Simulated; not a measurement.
# Mg2F6Rb2, BLYP: a self-consistent calculation at fixed positions

Program: an electronic-structure code (development build), plane waves with its own PAW datasets. The cell is a known structure type with other elements put in, at an estimated volume. It was generated, and needn't be a real material.

## Input

Lengths are in Å, energies in eV and positions fractional. Keys for the starting density, mixing and convergence are left out.

```yaml
crystal:
  lattice:
    - [-3.099186, 3.099186, 4.128987]
    - [3.099186, -3.099186, 4.128987]
    - [3.099186, 3.099186, -4.128987]
  atoms:
    - { symbol: Mg, position: [0.5, 0.0, 0.5] }
    - { symbol: Mg, position: [0.0, 0.5, 0.5] }
    - { symbol: F, position: [0.75, 0.25, 0.5] }
    - { symbol: F, position: [0.25, 0.75, 0.5] }
    - { symbol: Rb, position: [0.25, 0.25, 0.0] }
    - { symbol: Rb, position: [0.75, 0.75, 0.0] }
    - { symbol: F, position: [0.73, 0.23, 0.96] }
    - { symbol: F, position: [0.23, 0.27, 0.5] }
    - { symbol: F, position: [0.27, 0.77, 0.04] }
    - { symbol: F, position: [0.77, 0.73, 0.5] }
kpoints:
  mp_grid: { grid: [4, 4, 4], shift: [0.5, 0.5, 0.5] }
magnetization:
  spin_polarized: false
scf:
  occupations: { method: fermi_dirac }
  lower_state_search: "off"
hamiltonian:
  pseudopotentials: { kind: paw }
  xc: blyp
basis:
  ecutwfc: 420
```

## Result

- Free energy: -15294.3222 eV per cell, -1529.4322 eV per atom (its zero depends on the PAW datasets)
- Energy extrapolated to zero smearing: -15294.3222 eV per cell
- Valence electrons: 80
- k-points at the start of the run: 11
- Spin: not polarised

Electrons near each atom are the smooth valence density's integral over a sphere (radii in Å: Mg 1.40, F 0.96, Rb 1.40). The spheres may overlap, only waves up to 11 Å⁻¹ are summed, and the values aren't ionic charges.

| Atom | Electrons |
|---|---|
| Mg 1 | 9.24 |
| Mg 2 | 9.24 |
| F 3 | 6.73 |
| F 4 | 6.73 |
| Rb 5 | 7.47 |
| Rb 6 | 7.47 |
| F 7 | 6.71 |
| F 8 | 6.71 |
| F 9 | 6.71 |
| F 10 | 6.71 |

Long-wave Fourier components of the smooth valence density, as its integral over the cell times exp(-iG·r), in electrons:

| h k l | d, Å | Re | Im |
|---|---|---|---|
| 0 0 1 | 4.383 | -17.2 | 0.00 |
| 1 -1 0 | 4.383 | -17.2 | 0.00 |
| 1 1 -1 | 4.129 | 16.8 | 0.00 |
| 1 -1 1 | 3.099 | 12.4 | 0.00 |
| 1 -1 -1 | 3.099 | 12.4 | 0.00 |
| 0 2 -1 | 3.005 | -11.7 | 0.00 |
| 1 1 0 | 3.005 | -11.7 | 0.00 |
| 1 1 -2 | 3.005 | -11.7 | 0.00 |
| 2 0 -1 | 3.005 | -11.7 | 0.00 |
| 0 1 1 | 2.628 | 5.14 | 0.00 |
| 0 1 -2 | 2.628 | -5.14 | 0.00 |
| 1 0 1 | 2.628 | -5.14 | 0.00 |
| 1 0 -2 | 2.628 | 5.14 | 0.00 |
| 1 -2 0 | 2.628 | -5.14 | 0.00 |

This state isn't known to be the ground state.
